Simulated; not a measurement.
# TbBi2ClO4, PBE: a self-consistent calculation at fixed positions

Program: an electronic-structure code (development build), plane waves with its own PAW datasets. The cell is strained, with displaced atoms. It was generated, and needn't be a real material.

## Input

Lengths are in Å, energies in eV and positions fractional. Keys for the starting density, mixing and convergence are left out.

```yaml
crystal:
  lattice:
    - [3.852354, 0.027394, 0.075578]
    - [0.027394, 3.939525, 0.123063]
    - [0.174386, 0.283951, 8.729615]
  atoms:
    - { symbol: Tb, position: [0.994653, 0.990712, 0.996383] }
    - { symbol: Bi, position: [0.504689, 0.491004, 0.713073] }
    - { symbol: Bi, position: [0.507878, 0.495232, 0.279231] }
    - { symbol: Cl, position: [0.995742, 0.002769, 0.497938] }
    - { symbol: O, position: [0.49259, 0.011974, 0.835396] }
    - { symbol: O, position: [0.998696, 0.500949, 0.840758] }
    - { symbol: O, position: [0.510413, 0.998391, 0.157195] }
    - { symbol: O, position: [0.989925, 0.484198, 0.157823] }
kpoints:
  mp_grid: { grid: [5, 5, 2], shift: [0.5, 0.0, 0.0] }
magnetization:
  spin_polarized: false
scf:
  occupations: { method: methfessel_paxton, width: 0.0869 }
  lower_state_search: "off"
hamiltonian:
  pseudopotentials: { kind: paw }
  xc: pbe
basis:
  ecutwfc: 420
```

## Result

- Free energy: -38085.5957 eV per cell, -4760.6995 eV per atom (its zero depends on the PAW datasets)
- Energy extrapolated to zero smearing: -38085.6013 eV per cell
- Valence electrons: 80
- k-points at the start of the run: 26
- Spin: not polarised

Electrons near each atom are the smooth valence density's integral over a sphere (radii in Å: Tb 1.40, Bi 1.40, Cl 1.28, O 0.95). The spheres may overlap, only waves up to 11 Å⁻¹ are summed, and the values aren't ionic charges.

| Atom | Electrons |
|---|---|
| Tb 1 | 16.89 |
| Bi 2 | 12.77 |
| Bi 3 | 12.79 |
| Cl 4 | 6.20 |
| O 5 | 5.70 |
| O 6 | 5.69 |
| O 7 | 5.69 |
| O 8 | 5.70 |

Long-wave Fourier components of the smooth valence density, as its integral over the cell times exp(-iG·r), in electrons:

| h k l | d, Å | Re | Im |
|---|---|---|---|
| 0 0 1 | 8.711 | 18.0 | 0.35 |
| 0 0 2 | 4.356 | -8.66 | -0.39 |
| 0 1 0 | 3.933 | -1.06 | -0.94 |
| 1 0 0 | 3.850 | -1.02 | 1.80 |
| 0 1 1 | 3.673 | 12.8 | 1.01 |
| 1 0 1 | 3.573 | 13.6 | 0.67 |
| 0 1 -1 | 3.503 | 12.3 | 0.16 |
| 1 0 -1 | 3.472 | 11.8 | 0.21 |
| 0 1 2 | 3.016 | 29.1 | 2.66 |
| 1 0 2 | 2.942 | 29.8 | 1.23 |
| 0 0 3 | 2.904 | -0.69 | 0.56 |
| 0 1 -2 | 2.831 | 27.7 | 0.40 |
| 1 0 -2 | 2.830 | 27.3 | -1.58 |
| 1 1 0 | 2.768 | 11.2 | 0.74 |

This state isn't known to be the ground state.
